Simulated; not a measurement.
# Eu2Cl4, PBE +U: a self-consistent calculation at fixed positions

Program: an electronic-structure code (development build), plane waves with its own PAW datasets. The cell is a known structure type with other elements put in, at an estimated volume. It was generated, and needn't be a real material.

## Input

Lengths are in Å, energies in eV and positions fractional. Keys for the starting density, mixing and convergence are left out.

```yaml
crystal:
  lattice:
    - [3.49374025, 3.49374025, 0.0]
    - [-3.49374025, 3.49374025, 0.0]
    - [0.0, 0.0, 6.9874805]
  atoms:
    - { symbol: Eu, position: [0.0, 0.0, 0.0], spin: 7.0 }
    - { symbol: Eu, position: [0.5, 0.5, 0.5], spin: 7.0 }
    - { symbol: Cl, position: [0.5, 0.0, 0.25] }
    - { symbol: Cl, position: [0.0, 0.5, 0.75] }
    - { symbol: Cl, position: [0.5, 0.0, 0.75] }
    - { symbol: Cl, position: [0.0, 0.5, 0.25] }
kpoints:
  mp_grid: { grid: [4, 4, 3], shift: [0.5, 0.5, 0.0] }
magnetization:
  spin_polarized: true
scf:
  occupations: { method: fermi_dirac }
hamiltonian:
  pseudopotentials: { kind: paw }
  xc: pbe
  hubbard:
    projectors: all-electron-ortho-atomic
    sites: [{ species: Eu, l: f, u_eff: 2.11 }]
basis:
  ecutwfc: 420
```

## Result

- Free energy: -21865.1895 eV per cell, -3644.1983 eV per atom (its zero depends on the PAW datasets)
- Energy extrapolated to zero smearing: -21865.1895 eV per cell
- Valence electrons: 62
- k-points at the start of the run: 6
- Spin: collinear
- Total spin moment of the cell: about 14.0 μB

Electrons near each atom are the smooth valence density's integral over a sphere (radii in Å: Eu 1.40, Cl 1.28). The spheres may overlap, only waves up to 11 Å⁻¹ are summed, and the values aren't ionic charges. The spin moments are the program's own, from other spheres that don't overlap.

| Atom | Electrons | Spin moment, μB |
|---|---|---|
| Eu 1 | 14.77 | 6.89 |
| Eu 2 | 14.77 | 6.89 |
| Cl 3 | 6.26 | -0.01 |
| Cl 4 | 6.26 | -0.01 |
| Cl 5 | 6.26 | -0.01 |
| Cl 6 | 6.26 | -0.01 |

Long-wave Fourier components of the smooth valence density, as the integral over the cell of the density times exp(-iG·r), in electrons:

| h k l | d, Å | Re | Im |
|---|---|---|---|
| 1 0 1 | 4.034 | 24.1 | 0.00 |
| 1 0 -1 | 4.034 | 24.1 | 0.00 |
| 0 1 1 | 4.034 | 24.1 | 0.00 |
| 0 1 -1 | 4.034 | 24.1 | 0.00 |
| 1 -1 0 | 3.494 | 4.85 | 0.00 |
| 0 0 2 | 3.494 | 4.85 | 0.00 |
| 1 1 0 | 3.494 | 4.85 | 0.00 |
| 1 -1 2 | 2.470 | 26.3 | 0.00 |
| 1 -1 -2 | 2.470 | 26.3 | 0.00 |
| 2 0 0 | 2.470 | 26.3 | 0.00 |
| 0 2 0 | 2.470 | 26.3 | 0.00 |
| 1 1 2 | 2.470 | 26.3 | 0.00 |
| 1 1 -2 | 2.470 | 26.3 | 0.00 |
| 2 1 1 | 2.107 | 13.2 | 0.00 |

This state isn't known to be the ground state.
